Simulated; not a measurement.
# Cs2N2O6, r2SCAN: a self-consistent calculation at fixed positions

Program: an electronic-structure code (development build), plane waves with its own PAW datasets. The cell is a known structure type with other elements put in, then strained and with its atoms displaced. It was generated, and needn't be a real material.

## Input

Lengths are in Å, energies in eV and positions fractional. Keys for the starting density, mixing and convergence are left out.

```yaml
crystal:
  lattice:
    - [5.99343, -0.018042, 0.013066]
    - [-0.015897, 5.300348, -0.041396]
    - [0.011144, -0.040068, 5.072412]
  atoms:
    - { symbol: Cs, position: [0.000828, 0.496359, 0.59348] }
    - { symbol: Cs, position: [0.500615, 0.000319, 0.41071] }
    - { symbol: "N", position: [0.995353, 0.002157, 0.995948] }
    - { symbol: "N", position: [0.501479, 0.501157, 0.004098] }
    - { symbol: O, position: [0.181931, 0.99799, 0.879128] }
    - { symbol: O, position: [0.820069, 0.00214, 0.879791] }
    - { symbol: O, position: [0.681337, 0.503627, 0.118064] }
    - { symbol: O, position: [0.320126, 0.494454, 0.120556] }
    - { symbol: O, position: [0.00167, 0.002066, 0.237221] }
    - { symbol: O, position: [0.494514, 0.500641, 0.762544] }
kpoints:
  mp_grid: { grid: [3, 4, 4], shift: [0.5, 0.0, 0.0] }
magnetization:
  spin_polarized: false
scf:
  occupations: { method: fermi_dirac }
  lower_state_search: "off"
hamiltonian:
  pseudopotentials: { kind: paw }
  xc: r2scan
basis:
  ecutwfc: 500
```

## Result

- Free energy: -15547.7104 eV per cell, -1554.7710 eV per atom (its zero depends on the PAW datasets)
- Energy extrapolated to zero smearing: -15547.7104 eV per cell
- Valence electrons: 64
- k-points at the start of the run: 26
- Spin: not polarised

Electrons near each atom are the smooth valence density's integral over a sphere (radii in Å: Cs 1.40, N 1.02, O 0.95). The spheres may overlap, only waves up to 11 Å⁻¹ are summed, and the values aren't ionic charges.

| Atom | Electrons |
|---|---|
| Cs 1 | 6.70 |
| Cs 2 | 6.70 |
| N 3 | 7.00 |
| N 4 | 7.02 |
| O 5 | 5.99 |
| O 6 | 6.11 |
| O 7 | 6.07 |
| O 8 | 6.05 |
| O 9 | 6.08 |
| O 10 | 6.08 |

Long-wave Fourier components of the smooth valence density, as the integral over the cell of the density times exp(-iG·r), in electrons:

| h k l | d, Å | Re | Im |
|---|---|---|---|
| 1 0 0 | 5.993 | -0.02 | -0.15 |
| 0 1 0 | 5.300 | 0.00 | -0.30 |
| 0 0 1 | 5.072 | 14.8 | 0.20 |
| 1 -1 0 | 3.982 | 16.7 | 0.40 |
| 1 1 0 | 3.958 | 16.5 | -0.06 |
| 1 0 1 | 3.880 | 0.18 | 0.99 |
| 1 0 -1 | 3.863 | -0.11 | -0.68 |
| 0 1 -1 | 3.693 | -0.03 | 0.81 |
| 0 1 1 | 3.636 | -0.18 | -0.70 |
| 1 -1 1 | 3.155 | 17.7 | -0.33 |
| 1 1 -1 | 3.134 | 17.7 | -0.20 |
| 1 -1 -1 | 3.110 | 17.8 | 0.27 |
| 1 1 1 | 3.107 | 17.3 | 0.16 |
| 2 0 0 | 2.997 | 8.79 | 0.38 |

This state isn't known to be the ground state.
